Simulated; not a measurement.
# GeRbI3, Hartree-Fock: a self-consistent calculation at fixed positions

Program: an electronic-structure code (development build), plane waves with its own PAW datasets. The cell matches entry 1535399 of the Crystallography Open Database, at 0.971 times its volume per atom.

## Input

Lengths are in Å, energies in eV and positions fractional. Keys for the starting density, mixing and convergence are left out.

```yaml
crystal:
  lattice:
    - [5.934395, 0.0, 0.0]
    - [0.0, 5.934395, 0.0]
    - [0.0, 0.0, 5.934395]
  atoms:
    - { symbol: Ge, position: [0.0, 0.0, 0.0] }
    - { symbol: Rb, position: [0.5, 0.5, 0.5] }
    - { symbol: I, position: [0.5, 0.0, 0.0] }
    - { symbol: I, position: [0.0, 0.5, 0.0] }
    - { symbol: I, position: [0.0, 0.0, 0.5] }
kpoints:
  mp_grid: { grid: [2, 2, 2], shift: [0, 0, 0] }
magnetization:
  spin_polarized: false
scf:
  occupations: { method: fermi_dirac, width: 0.0398 }
hamiltonian:
  pseudopotentials: { kind: paw }
  xc: hf
basis:
  ecutwfc: 420
```

## Result

The hybrid ran on the mesh above. Its free energy and density were then corrected to a 3×3×3 mesh, by adding the change that a PBE run showed between the two meshes.

- Free energy: -29839.3603 eV per cell, -5967.8721 eV per atom (its zero depends on the PAW datasets)
- Valence electrons: 74
- k-points at the start of the run: 4
- Spin: not polarised

Electrons near each atom are the smooth valence density's integral over a sphere (radii in Å: Ge 1.40, Rb 1.40, I 1.40). The spheres may overlap, only waves up to 11 Å⁻¹ are summed, and the values aren't ionic charges.

| Atom | Electrons |
|---|---|
| Ge 1 | 12.29 |
| Rb 2 | 7.37 |
| I 3 | 15.10 |
| I 4 | 15.10 |
| I 5 | 15.10 |

Long-wave Fourier components of the smooth valence density, as the integral over the cell of the density times exp(-iG·r), in electrons:

| h k l | d, Å | Re | Im |
|---|---|---|---|
| 0 0 1 | 5.934 | 19.9 | 0.00 |
| 0 1 0 | 5.934 | 19.9 | 0.00 |
| 1 0 0 | 5.934 | 19.9 | 0.00 |
| 0 1 1 | 4.196 | 3.86 | 0.00 |
| 0 1 -1 | 4.196 | 3.86 | 0.00 |
| 1 0 1 | 4.196 | 3.86 | 0.00 |
| 1 0 -1 | 4.196 | 3.86 | 0.00 |
| 1 1 0 | 4.196 | 3.86 | 0.00 |
| 1 -1 0 | 4.196 | 3.86 | 0.00 |
| 1 1 1 | 3.426 | -28.4 | 0.00 |
| 1 1 -1 | 3.426 | -28.4 | 0.00 |
| 1 -1 1 | 3.426 | -28.4 | 0.00 |
| 1 -1 -1 | 3.426 | -28.4 | 0.00 |
| 0 0 2 | 2.967 | 43.6 | 0.00 |

This state isn't known to be the ground state.
